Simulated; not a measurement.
# Sr3Sb3Na3, r2SCAN: a self-consistent calculation at fixed positions

Program: an electronic-structure code (development build), plane waves with its own PAW datasets. The cell is a known structure type with other elements put in, at an estimated volume. It was generated, and needn't be a real material.

## Input

Lengths are in Å, energies in eV and positions fractional. Keys for the starting density, mixing and convergence are left out.

```yaml
crystal:
  lattice:
    - [4.097106, 7.096392, 0.0]
    - [-4.097106, 7.096392, 0.0]
    - [0.0, 0.0, 4.798884]
  atoms:
    - { symbol: Sr, position: [0.58365, 0.41635, 0.5] }
    - { symbol: Sr, position: [0.41635, 0.0, 0.5] }
    - { symbol: Sr, position: [0.0, 0.58365, 0.5] }
    - { symbol: Sb, position: [0.0, 0.0, 0.5] }
    - { symbol: Sb, position: [0.33333, 0.33334, 0.0] }
    - { symbol: Sb, position: [0.66667, 0.66666, 0.0] }
    - { symbol: Na, position: [0.24098, 0.75902, 0.0] }
    - { symbol: Na, position: [0.75902, 0.0, 0.0] }
    - { symbol: Na, position: [0.0, 0.24098, 0.0] }
kpoints:
  mp_grid: { grid: [3, 3, 4], shift: [0.0, 0.0, 0.5] }
magnetization:
  spin_polarized: false
scf:
  occupations: { method: fermi_dirac }
  lower_state_search: "off"
hamiltonian:
  pseudopotentials: { kind: paw }
  xc: r2scan
basis:
  ecutwfc: 500
```

## Result

- Free energy: -34637.8670 eV per cell, -3848.6519 eV per atom (its zero depends on the PAW datasets)
- Energy extrapolated to zero smearing: -34637.8670 eV per cell
- Valence electrons: 102
- k-points at the start of the run: 6
- Spin: not polarised

Electrons near each atom are the smooth valence density's integral over a sphere (radii in Å: Sr 1.40, Sb 1.40, Na 1.40). The spheres may overlap, only waves up to 11 Å⁻¹ are summed, and the values aren't ionic charges.

| Atom | Electrons |
|---|---|
| Sr 1 | 7.99 |
| Sr 2 | 7.99 |
| Sr 3 | 7.99 |
| Sb 4 | 13.23 |
| Sb 5 | 13.23 |
| Sb 6 | 13.23 |
| Na 7 | 8.33 |
| Na 8 | 8.33 |
| Na 9 | 8.33 |

Long-wave Fourier components of the smooth valence density, as its integral over the cell times exp(-iG·r), in electrons:

| h k l | d, Å | Re | Im |
|---|---|---|---|
| 0 1 0 | 7.096 | 3.19 | 0.00 |
| 1 0 0 | 7.096 | 3.19 | 0.00 |
| 1 1 0 | 7.096 | 3.19 | 0.00 |
| 0 0 1 | 4.799 | 14.7 | 0.00 |
| 1 -1 0 | 4.097 | 19.5 | 2.32 |
| 1 2 0 | 4.097 | 19.5 | 2.32 |
| 2 1 0 | 4.097 | 19.5 | -2.32 |
| 0 1 1 | 3.975 | -9.40 | 0.00 |
| 0 1 -1 | 3.975 | -9.40 | 0.00 |
| 1 0 1 | 3.975 | -9.40 | 0.00 |
| 1 0 -1 | 3.975 | -9.40 | 0.00 |
| 1 1 1 | 3.975 | -9.40 | 0.00 |
| 1 1 -1 | 3.975 | -9.40 | 0.00 |
| 0 2 0 | 3.548 | 3.95 | 0.00 |

This state isn't known to be the ground state.
